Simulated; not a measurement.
# Sb2O2Br, r2SCAN: a self-consistent calculation at fixed positions

Program: an electronic-structure code (development build), plane waves with its own PAW datasets. The cell is a known structure type with other elements put in, at an estimated volume. It was generated, and needn't be a real material.

## Input

Lengths are in Å, energies in eV and positions fractional. Keys for the starting density, mixing and convergence are left out.

```yaml
crystal:
  lattice:
    - [0.0, 3.906488, 0.0]
    - [3.906488, 0.0, 0.0]
    - [1.953244, 1.953244, -6.494161]
  atoms:
    - { symbol: Sb, position: [0.15, 0.15, 0.7] }
    - { symbol: Sb, position: [0.85, 0.85, 0.3] }
    - { symbol: O, position: [0.75, 0.25, 0.5] }
    - { symbol: O, position: [0.25, 0.75, 0.5] }
    - { symbol: Br, position: [0.5, 0.5, 0.0] }
kpoints:
  mp_grid: { grid: [5, 5, 3], shift: [0.0, 0.0, 0.0] }
magnetization:
  spin_polarized: false
scf:
  occupations: { method: fermi_dirac, width: 0.0128 }
  lower_state_search: "off"
hamiltonian:
  pseudopotentials: { kind: paw }
  xc: r2scan
basis:
  ecutwfc: 500
```

## Result

- Free energy: -16926.8759 eV per cell, -3385.3752 eV per atom (its zero depends on the PAW datasets)
- Energy extrapolated to zero smearing: -16926.8752 eV per cell
- Valence electrons: 49
- k-points at the start of the run: 24
- Spin: not polarised

Electrons near each atom are the smooth valence density's integral over a sphere (radii in Å: Sb 1.40, O 0.95, Br 1.40). The spheres may overlap, only waves up to 11 Å⁻¹ are summed, and the values aren't ionic charges.

| Atom | Electrons |
|---|---|
| Sb 1 | 12.75 |
| Sb 2 | 12.75 |
| O 3 | 5.59 |
| O 4 | 5.59 |
| Br 5 | 6.06 |

Long-wave Fourier components of the smooth valence density, as its integral over the cell times exp(-iG·r), in electrons:

| h k l | d, Å | Re | Im |
|---|---|---|---|
| 0 0 1 | 6.494 | -13.4 | 0.00 |
| 0 1 0 | 3.741 | 8.06 | 0.00 |
| 0 1 1 | 3.741 | 8.06 | 0.00 |
| 1 0 0 | 3.741 | 8.06 | 0.00 |
| 1 0 1 | 3.741 | 8.06 | 0.00 |
| 0 0 2 | 3.247 | -2.50 | 0.00 |
| 0 1 2 | 2.900 | -18.9 | 0.00 |
| 0 1 -1 | 2.900 | -18.9 | 0.00 |
| 1 0 2 | 2.900 | -18.9 | 0.00 |
| 1 0 -1 | 2.900 | -18.9 | 0.00 |
| 1 1 1 | 2.762 | 10.3 | 0.00 |
| 1 -1 0 | 2.762 | 10.3 | 0.00 |
| 1 1 0 | 2.542 | 5.24 | 0.00 |
| 1 1 2 | 2.542 | 5.25 | 0.00 |

This state isn't known to be the ground state.
